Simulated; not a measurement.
# Sr2Zn2Bi2, r2SCAN: a self-consistent calculation at fixed positions

Program: an electronic-structure code (development build), plane waves with its own PAW datasets. The cell is a known structure type with other elements put in, at an estimated volume. It was generated, and needn't be a real material.

## Input

Lengths are in Å, energies in eV and positions fractional. Keys for the starting density, mixing and convergence are left out.

```yaml
crystal:
  lattice:
    - [4.812484, 0.0, 0.0]
    - [-2.406242, 4.167734, 0.0]
    - [0.0, 0.0, 8.369538]
  atoms:
    - { symbol: Sr, position: [0.0, 0.0, 0.0] }
    - { symbol: Sr, position: [0.0, 0.0, 0.5] }
    - { symbol: Zn, position: [0.3333, 0.6667, 0.25] }
    - { symbol: Zn, position: [0.6666, 0.3333, 0.75] }
    - { symbol: Bi, position: [0.3333, 0.6667, 0.75] }
    - { symbol: Bi, position: [0.6666, 0.3333, 0.25] }
kpoints:
  mp_grid: { grid: [4, 4, 2], shift: [0.0, 0.0, 0.0] }
magnetization:
  spin_polarized: false
scf:
  occupations: { method: cold, width: 0.069 }
  lower_state_search: "off"
hamiltonian:
  pseudopotentials: { kind: paw }
  xc: r2scan
basis:
  ecutwfc: 500
```

## Result

- Free energy: -38586.8811 eV per cell, -6431.1468 eV per atom (its zero depends on the PAW datasets)
- Energy extrapolated to zero smearing: -38586.8800 eV per cell
- Valence electrons: 74
- k-points at the start of the run: 14
- Spin: not polarised

Electrons near each atom are the smooth valence density's integral over a sphere (radii in Å: Sr 1.40, Zn 1.40, Bi 1.40). The spheres may overlap, only waves up to 11 Å⁻¹ are summed, and the values aren't ionic charges.

| Atom | Electrons |
|---|---|
| Sr 1 | 8.01 |
| Sr 2 | 8.01 |
| Zn 3 | 11.22 |
| Zn 4 | 11.22 |
| Bi 5 | 13.03 |
| Bi 6 | 13.03 |

Long-wave Fourier components of the smooth valence density, as its integral over the cell times exp(-iG·r), in electrons:

| h k l | d, Å | Re | Im |
|---|---|---|---|
| 0 0 2 | 4.185 | -28.2 | 0.00 |
| 0 1 0 | 4.168 | -7.74 | 0.00 |
| 1 0 0 | 4.168 | -7.75 | -0.01 |
| 1 -1 0 | 4.168 | -7.75 | -0.01 |
| 0 1 1 | 3.731 | -0.63 | 0.00 |
| 0 1 -1 | 3.731 | 0.63 | 0.00 |
| 1 0 1 | 3.731 | 0.63 | 0.00 |
| 1 0 -1 | 3.731 | -0.63 | 0.00 |
| 1 -1 1 | 3.731 | -0.63 | 0.00 |
| 1 -1 -1 | 3.731 | 0.63 | 0.00 |
| 0 1 2 | 2.953 | 25.1 | 0.00 |
| 0 1 -2 | 2.953 | 25.1 | 0.00 |
| 1 0 2 | 2.953 | 25.1 | 0.01 |
| 1 0 -2 | 2.953 | 25.1 | 0.01 |

This state isn't known to be the ground state.
